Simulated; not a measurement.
# Tl3AsS3, r2SCAN with spin-orbit coupling: a self-consistent calculation at fixed positions

Program: an electronic-structure code (development build), plane waves with its own PAW datasets. The cell matches entry 9011432 of the Crystallography Open Database, at 0.972 times its volume per atom.

## Input

Lengths are in Å, energies in eV and positions fractional. Keys for the starting density, mixing and convergence are left out.

```yaml
crystal:
  lattice:
    - [5.940259, 0.0, 0.0]
    - [-1.624396, 5.71384, 0.0]
    - [-1.624396, -2.150566, 5.293682]
  atoms:
    - { symbol: Tl, position: [0.9957, 0.9957, 0.6088] }
    - { symbol: Tl, position: [0.6088, 0.9957, 0.9957] }
    - { symbol: Tl, position: [0.9957, 0.6088, 0.9957] }
    - { symbol: As, position: [0.4458, 0.4458, 0.4458] }
    - { symbol: S, position: [0.431, 0.431, 0.067] }
    - { symbol: S, position: [0.067, 0.431, 0.431] }
    - { symbol: S, position: [0.431, 0.067, 0.431] }
kpoints:
  mp_grid: { grid: [4, 4, 4], shift: [0.5, 0.5, 0.5] }
magnetization:
  noncollinear: true
  spin_orbit: true
scf:
  occupations: { method: fermi_dirac, width: 0.0359 }
hamiltonian:
  pseudopotentials: { kind: paw_fr }
  xc: r2scan
basis:
  ecutwfc: 500
```

## Result

- Free energy: -41857.4671 eV per cell, -5979.6382 eV per atom (its zero depends on the PAW datasets)
- Energy extrapolated to zero smearing: -41857.4671 eV per cell
- Valence electrons: 72
- k-points at the start of the run: 10
- Spin: spinor wavefunctions, with every site's spin moment under 0.01 μB

Electrons near each atom are the smooth valence density's integral over a sphere (radii in Å: Tl 1.40, As 1.40, S 1.32). The spheres may overlap, only waves up to 11 Å⁻¹ are summed, and the values aren't ionic charges.

| Atom | Electrons |
|---|---|
| Tl 1 | 11.19 |
| Tl 2 | 11.19 |
| Tl 3 | 11.19 |
| As 4 | 14.35 |
| S 5 | 5.35 |
| S 6 | 5.35 |
| S 7 | 5.35 |

Long-wave Fourier components of the smooth valence density, as its integral over the cell times exp(-iG·r), in electrons:

| h k l | d, Å | Re | Im |
|---|---|---|---|
| 0 0 1 | 5.294 | -3.73 | -2.98 |
| 0 1 0 | 5.294 | -3.73 | -2.98 |
| 1 0 0 | 5.294 | -3.73 | -2.98 |
| 0 1 -1 | 4.740 | 6.02 | 0.00 |
| 1 -1 0 | 4.740 | 6.02 | 0.00 |
| 1 0 -1 | 4.740 | 6.02 | 0.00 |
| 1 1 -1 | 3.531 | -21.7 | 1.61 |
| 1 -1 1 | 3.531 | -21.7 | 1.61 |
| 1 -1 -1 | 3.531 | -21.7 | -1.61 |
| 1 0 1 | 3.191 | -0.33 | 18.0 |
| 0 1 1 | 3.191 | -0.33 | 18.0 |
| 1 1 0 | 3.191 | -0.33 | 18.0 |
| 0 1 -2 | 2.832 | -8.44 | 10.1 |
| 1 -2 0 | 2.832 | -8.44 | 10.1 |

This state isn't known to be the ground state.
